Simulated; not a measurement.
# Si4Er4Al2, r2SCAN: a self-consistent calculation at fixed positions

Program: an electronic-structure code (development build), plane waves with its own PAW datasets. The cell matches entry 1526750 of the Crystallography Open Database, at 1.030 times its volume per atom.

## Input

Lengths are in Å, energies in eV and positions fractional. Keys for the starting density, mixing and convergence are left out.

```yaml
crystal:
  lattice:
    - [-8.6130753, 5.7753755, 4.05053875]
    - [4.30653765, -2.88768775, 2.02526938]
    - [4.30653765, 2.88768775, -2.02526938]
  atoms:
    - { symbol: Si, position: [0.395, 0.5, 0.29] }
    - { symbol: Si, position: [0.895, 0.5, 0.29] }
    - { symbol: Si, position: [0.105, 0.5, 0.71] }
    - { symbol: Si, position: [0.605, 0.5, 0.71] }
    - { symbol: Er, position: [0.25, 0.21218, 0.71218], spin: 3.0 }
    - { symbol: Er, position: [0.75, 0.21218, 0.71218], spin: 3.0 }
    - { symbol: Er, position: [0.25, 0.78782, 0.28782], spin: 3.0 }
    - { symbol: Er, position: [0.75, 0.78782, 0.28782], spin: 3.0 }
    - { symbol: Al, position: [0.0, 0.0, 0.0] }
    - { symbol: Al, position: [0.5, 0.0, 0.0] }
kpoints:
  mp_grid: { grid: [3, 5, 4], shift: [0.5, 0.0, 0.0] }
magnetization:
  spin_polarized: true
scf:
  occupations: { method: cold, width: 0.0113 }
hamiltonian:
  pseudopotentials: { kind: paw }
  xc: r2scan
basis:
  ecutwfc: 500
```

## Result

- Free energy: -52042.9782 eV per cell, -5204.2978 eV per atom (its zero depends on the PAW datasets)
- Energy extrapolated to zero smearing: -52042.9782 eV per cell
- Valence electrons: 110
- k-points at the start of the run: 31
- Spin: collinear
- Total spin moment of the cell: about 12.0 μB

Electrons near each atom are the smooth valence density's integral over a sphere (radii in Å: Si 1.40, Er 1.40, Al 1.40). The spheres may overlap, only waves up to 11 Å⁻¹ are summed, and the values aren't ionic charges. The spin moments are the program's own, from other spheres that don't overlap.

| Atom | Electrons | Spin moment, μB |
|---|---|---|
| Si 1 | 3.49 | -0.02 |
| Si 2 | 3.49 | -0.02 |
| Si 3 | 3.49 | -0.02 |
| Si 4 | 3.49 | -0.02 |
| Er 5 | 19.86 | 2.98 |
| Er 6 | 19.86 | 2.98 |
| Er 7 | 19.86 | 2.98 |
| Er 8 | 19.86 | 2.98 |
| Al 9 | 2.11 | -0.02 |
| Al 10 | 2.11 | -0.02 |

Long-wave Fourier components of the smooth valence density, as its integral over the cell times exp(-iG·r), in electrons:

| h k l | d, Å | Re | Im |
|---|---|---|---|
| 0 0 1 | 4.797 | -16.3 | 0.00 |
| 2 -1 0 | 4.797 | -16.3 | 0.00 |
| 2 -1 -1 | 4.306 | -50.4 | 0.00 |
| 0 1 0 | 3.665 | 10.2 | 0.00 |
| 2 0 -1 | 3.665 | 10.2 | 0.00 |
| 0 1 -1 | 3.316 | -58.1 | 0.00 |
| 2 0 0 | 3.316 | -58.1 | 0.00 |
| 2 -1 1 | 2.888 | 53.2 | 0.00 |
| 2 0 -2 | 2.627 | 47.4 | 0.00 |
| 2 -2 0 | 2.627 | 47.4 | 0.00 |
| 4 -1 -1 | 2.627 | 47.4 | 0.00 |
| 0 1 1 | 2.627 | 47.4 | 0.00 |
| 2 -1 -2 | 2.571 | 33.1 | 0.00 |
| 4 -2 -1 | 2.571 | 33.1 | 0.00 |

This state isn't known to be the ground state. An open f shell has many self-consistent states, and a run often ends in a higher one.
